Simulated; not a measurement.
# Sr4Pd3In2, r2SCAN: a self-consistent calculation at fixed positions

Program: an electronic-structure code (development build), plane waves with its own PAW datasets. The cell is a crystal's, with a point defect. It was generated, and needn't be a real material.

## Input

Lengths are in Å, energies in eV and positions fractional. Keys for the starting density, mixing and convergence are left out.

```yaml
crystal:
  lattice:
    - [0.003137, 5.792904, -0.13692]
    - [5.2782, -2.893726, 0.124962]
    - [1.890984, 0.184119, -8.118326]
  atoms:
    - { symbol: Sr, position: [0.461645, 0.682941, 0.640423] }
    - { symbol: Sr, position: [0.788666, 0.280853, 0.856548] }
    - { symbol: Sr, position: [0.503195, 0.294042, 0.354102] }
    - { symbol: Sr, position: [0.196, 0.691627, 0.146709] }
    - { symbol: Pd, position: [0.991548, 0.717256, 0.50781] }
    - { symbol: Pd, position: [0.717565, 0.732724, 0.996861] }
    - { symbol: Pd, position: [0.989704, 0.265623, 0.487435] }
    - { symbol: In, position: [0.163073, 0.015882, 0.758959] }
    - { symbol: In, position: [0.878614, 0.000316, 0.255034] }
kpoints:
  mp_grid: { grid: [4, 4, 3], shift: [0.0, 0.0, 0.0] }
magnetization:
  spin_polarized: false
scf:
  occupations: { method: fermi_dirac }
  lower_state_search: "off"
hamiltonian:
  pseudopotentials: { kind: paw }
  xc: r2scan
basis:
  ecutwfc: 500
```

## Result

- Free energy: -46406.5396 eV per cell, -5156.2822 eV per atom (its zero depends on the PAW datasets)
- Energy extrapolated to zero smearing: -46406.4594 eV per cell
- Valence electrons: 120
- k-points at the start of the run: 26
- Spin: not polarised

Electrons near each atom are the smooth valence density's integral over a sphere (radii in Å: Sr 1.40, Pd 1.40, In 1.40). The spheres may overlap, only waves up to 11 Å⁻¹ are summed, and the values aren't ionic charges.

| Atom | Electrons |
|---|---|
| Sr 1 | 8.06 |
| Sr 2 | 8.04 |
| Sr 3 | 8.06 |
| Sr 4 | 8.05 |
| Pd 5 | 17.30 |
| Pd 6 | 17.28 |
| Pd 7 | 17.33 |
| In 8 | 11.51 |
| In 9 | 11.56 |

Long-wave Fourier components of the smooth valence density, as its integral over the cell times exp(-iG·r), in electrons:

| h k l | d, Å | Re | Im |
|---|---|---|---|
| 0 0 1 | 8.132 | -16.8 | -0.46 |
| 0 1 0 | 5.155 | 5.79 | 13.4 |
| 1 -1 0 | 5.067 | 13.3 | 0.98 |
| 1 0 0 | 5.027 | 30.7 | 13.8 |
| 0 1 1 | 4.855 | 2.98 | 15.2 |
| 1 0 1 | 4.585 | -15.6 | 10.5 |
| 1 -1 -1 | 4.434 | 3.21 | 2.01 |
| 1 -1 1 | 4.178 | 16.0 | -0.27 |
| 0 0 2 | 4.066 | 17.4 | 3.04 |
| 1 0 -1 | 4.022 | -27.5 | 15.2 |
| 0 1 -1 | 3.981 | 4.41 | 13.7 |
| 0 1 2 | 3.593 | 2.21 | 17.4 |
| 1 0 2 | 3.414 | 2.74 | 16.7 |
| 1 -1 -2 | 3.279 | -6.89 | 0.57 |

This state isn't known to be the ground state.
